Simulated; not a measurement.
# OCSnH5, a composed functional: a self-consistent calculation at fixed positions

Program: an electronic-structure code (development build), plane waves with its own PAW datasets. The system is an isolated atom, molecule or cluster in a periodic box.

## Input

Lengths are in Å, energies in eV and positions fractional. Keys for the starting density, mixing and convergence are left out.

```yaml
crystal:
  lattice:
    - [12.037435, 0.0, 0.0]
    - [0.0, 11.908657, 0.0]
    - [0.0, 0.0, 13.898199]
  atoms:
    - { symbol: O, position: [0.478019424, 0.40290678, 0.366365921] }
    - { symbol: C, position: [0.533448392, 0.484316372, 0.426838458] }
    - { symbol: Sn, position: [0.460124117, 0.478723144, 0.568990264], spin: 1.0 }
    - { symbol: H, position: [0.413365204, 0.442964733, 0.345673657] }
    - { symbol: H, position: [0.517127838, 0.57043544, 0.39591576] }
    - { symbol: H, position: [0.619640588, 0.47298586, 0.431304737] }
    - { symbol: H, position: [0.380359412, 0.59709322, 0.588154908] }
    - { symbol: H, position: [0.563466337, 0.481743497, 0.654326343] }
kpoints:
  mp_grid: { grid: [1, 1, 1], shift: [0, 0, 0] }
magnetization:
  spin_polarized: true
scf:
  occupations: { method: fermi_dirac }
hamiltonian:
  pseudopotentials: { kind: paw }
  xc: { preset: r2scan0, exx: 0.158 }
basis:
  ecutwfc: 500
```

## Result

- Free energy: -6934.9568 eV per cell, -866.8696 eV per atom (its zero depends on the PAW datasets)
- Valence electrons: 29
- k-points at the start of the run: 1
- Spin: collinear
- Total spin moment of the cell: about 1.0 μB

Electrons near each atom are the smooth valence density's integral over a sphere (radii in Å: O 0.95, C 1.06, Sn 1.40, H 0.66). The spheres may overlap, only waves up to 11 Å⁻¹ are summed, and the values aren't ionic charges. The spin moments are the program's own, from other spheres that don't overlap.

| Atom | Electrons | Spin moment, μB |
|---|---|---|
| O 1 | 5.97 | 0.00 |
| C 2 | 4.52 | 0.01 |
| Sn 3 | 12.44 | 0.03 |
| H 4 | 1.09 | 0.00 |
| H 5 | 0.84 | 0.00 |
| H 6 | 0.94 | 0.00 |
| H 7 | 0.65 | 0.03 |
| H 8 | 0.66 | 0.03 |

Long-wave Fourier components of the smooth valence density, as its integral over the cell times exp(-iG·r), in electrons:

| h k l | d, Å | Re | Im |
|---|---|---|---|
| 0 0 1 | 13.898 | -23.3 | -0.87 |
| 1 0 0 | 12.037 | -26.8 | -3.31 |
| 0 1 0 | 11.909 | -26.4 | -5.27 |
| 1 0 1 | 9.099 | 22.6 | 3.80 |
| 1 0 -1 | 9.099 | 20.4 | 1.67 |
| 0 1 1 | 9.043 | 19.0 | 3.91 |
| 0 1 -1 | 9.043 | 23.7 | 3.62 |
| 1 1 0 | 8.466 | 23.9 | 7.96 |
| 1 -1 0 | 8.466 | 24.8 | -2.25 |
| 1 1 1 | 7.230 | -18.4 | -5.88 |
| 1 1 -1 | 7.230 | -20.4 | -6.20 |
| 1 -1 1 | 7.230 | -23.3 | 0.46 |
| 1 -1 -1 | 7.230 | -16.7 | 2.07 |
| 0 0 2 | 6.949 | 10.1 | -0.28 |

This state isn't known to be the ground state.
